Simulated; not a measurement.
# TaGa8Tm2, r2SCAN: a self-consistent calculation at fixed positions

Program: an electronic-structure code (development build), plane waves with its own PAW datasets. The cell is a known structure type with other elements put in, at an estimated volume. It was generated, and needn't be a real material.

## Input

Lengths are in Å, energies in eV and positions fractional. Keys for the starting density, mixing and convergence are left out.

```yaml
crystal:
  lattice:
    - [4.211639, 0.0, 0.0]
    - [0.0, 4.211639, 0.0]
    - [0.0, 0.0, 11.029054]
  atoms:
    - { symbol: Ta, position: [0.0, 0.0, 0.0] }
    - { symbol: Ga, position: [0.0, 0.5, 0.1085] }
    - { symbol: Ga, position: [0.5, 0.0, 0.1085] }
    - { symbol: Ga, position: [0.0, 0.5, 0.8915] }
    - { symbol: Ga, position: [0.5, 0.0, 0.8915] }
    - { symbol: Ga, position: [0.5, 0.5, 0.283] }
    - { symbol: Ga, position: [0.5, 0.5, 0.717] }
    - { symbol: Tm, position: [0.0, 0.0, 0.315] }
    - { symbol: Tm, position: [0.0, 0.0, 0.685] }
    - { symbol: Ga, position: [0.0, 0.5, 0.5] }
    - { symbol: Ga, position: [0.5, 0.0, 0.5] }
kpoints:
  mp_grid: { grid: [4, 4, 2], shift: [0.0, 0.0, 0.5] }
magnetization:
  spin_polarized: false
scf:
  occupations: { method: cold, width: 0.1258 }
hamiltonian:
  pseudopotentials: { kind: paw }
  xc: r2scan
basis:
  ecutwfc: 500
```

## Result

- Free energy: -66110.7290 eV per cell, -6010.0663 eV per atom (its zero depends on the PAW datasets)
- Energy extrapolated to zero smearing: -66110.7393 eV per cell
- Valence electrons: 163
- k-points at the start of the run: 16 (the crystal's symmetry wasn't imposed)
- Spin: not polarised

Electrons near each atom are the smooth valence density's integral over a sphere (radii in Å: Ta 1.40, Ga 1.40, Tm 1.40). The spheres may overlap, only waves up to 11 Å⁻¹ are summed, and the values aren't ionic charges.

| Atom | Electrons |
|---|---|
| Ta 1 | 12.10 |
| Ga 2 | 12.50 |
| Ga 3 | 12.50 |
| Ga 4 | 12.50 |
| Ga 5 | 12.50 |
| Ga 6 | 11.97 |
| Ga 7 | 11.97 |
| Tm 8 | 20.99 |
| Tm 9 | 20.99 |
| Ga 10 | 11.95 |
| Ga 11 | 11.95 |

Long-wave Fourier components of the smooth valence density, as its integral over the cell times exp(-iG·r), in electrons:

| h k l | d, Å | Re | Im |
|---|---|---|---|
| 0 0 1 | 11.029 | 3.38 | 0.00 |
| 0 0 2 | 5.514 | -5.62 | 0.00 |
| 0 1 0 | 4.212 | 25.1 | 0.00 |
| 1 0 0 | 4.212 | 25.1 | 0.00 |
| 0 1 1 | 3.934 | -1.35 | 0.00 |
| 0 1 -1 | 3.934 | -1.35 | 0.00 |
| 1 0 1 | 3.934 | -1.35 | 0.00 |
| 1 0 -1 | 3.934 | -1.35 | 0.00 |
| 0 0 3 | 3.676 | 14.5 | 0.00 |
| 0 1 2 | 3.347 | 2.27 | 0.00 |
| 0 1 -2 | 3.347 | 2.27 | 0.00 |
| 1 0 2 | 3.347 | 2.28 | 0.00 |
| 1 0 -2 | 3.347 | 2.28 | 0.00 |
| 1 1 0 | 2.978 | 1.63 | 0.00 |

This state isn't known to be the ground state.
